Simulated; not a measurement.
# Cs2TlBr6, PBE: a self-consistent calculation at fixed positions

Program: an electronic-structure code (development build), plane waves with its own PAW datasets. The cell is a known structure type with other elements put in, at an estimated volume. It was generated, and needn't be a real material.

## Input

Lengths are in Å, energies in eV and positions fractional. Keys for the starting density, mixing and convergence are left out.

```yaml
crystal:
  lattice:
    - [0.0, 5.366041, 5.366041]
    - [5.366041, 0.0, 5.366041]
    - [5.366041, 5.366041, 0.0]
  atoms:
    - { symbol: Cs, position: [0.25, 0.25, 0.25] }
    - { symbol: Cs, position: [0.75, 0.75, 0.75] }
    - { symbol: Tl, position: [0.0, 0.0, 0.0] }
    - { symbol: Br, position: [0.76, 0.24, 0.24] }
    - { symbol: Br, position: [0.24, 0.76, 0.24] }
    - { symbol: Br, position: [0.24, 0.76, 0.76] }
    - { symbol: Br, position: [0.76, 0.24, 0.76] }
    - { symbol: Br, position: [0.24, 0.24, 0.76] }
    - { symbol: Br, position: [0.76, 0.76, 0.24] }
kpoints:
  mp_grid: { grid: [3, 3, 3], shift: [0.0, 0.0, 0.0] }
magnetization:
  spin_polarized: false
scf:
  occupations: { method: fermi_dirac }
  lower_state_search: "off"
hamiltonian:
  pseudopotentials: { kind: paw }
  xc: pbe
basis:
  ecutwfc: 420
```

## Result

- Free energy: -39492.9522 eV per cell, -4388.1058 eV per atom (its zero depends on the PAW datasets)
- Energy extrapolated to zero smearing: -39492.8415 eV per cell
- Valence electrons: 73
- k-points at the start of the run: 4
- Spin: not polarised

Electrons near each atom are the smooth valence density's integral over a sphere (radii in Å: Cs 1.40, Tl 1.40, Br 1.40). The spheres may overlap, only waves up to 11 Å⁻¹ are summed, and the values aren't ionic charges.

| Atom | Electrons |
|---|---|
| Cs 1 | 6.69 |
| Cs 2 | 6.69 |
| Tl 3 | 11.48 |
| Br 4 | 6.08 |
| Br 5 | 6.08 |
| Br 6 | 6.08 |
| Br 7 | 6.08 |
| Br 8 | 6.08 |
| Br 9 | 6.08 |

Long-wave Fourier components of the smooth valence density, as its integral over the cell times exp(-iG·r), in electrons:

| h k l | d, Å | Re | Im |
|---|---|---|---|
| 0 0 1 | 6.196 | 13.0 | 0.00 |
| 0 1 0 | 6.196 | 13.0 | 0.00 |
| 1 0 0 | 6.196 | 13.0 | 0.00 |
| 1 1 1 | 6.196 | 13.0 | 0.00 |
| 0 1 1 | 5.366 | 8.79 | 0.00 |
| 1 0 1 | 5.366 | 8.79 | 0.00 |
| 1 1 0 | 5.366 | 8.79 | 0.00 |
| 0 1 -1 | 3.794 | 9.11 | 0.00 |
| 1 0 -1 | 3.794 | 9.11 | 0.00 |
| 1 1 2 | 3.794 | 9.11 | 0.00 |
| 1 -1 0 | 3.794 | 9.11 | 0.00 |
| 1 2 1 | 3.794 | 9.11 | 0.00 |
| 2 1 1 | 3.794 | 9.11 | 0.00 |
| 0 1 2 | 3.236 | 6.97 | 0.00 |

This state isn't known to be the ground state.
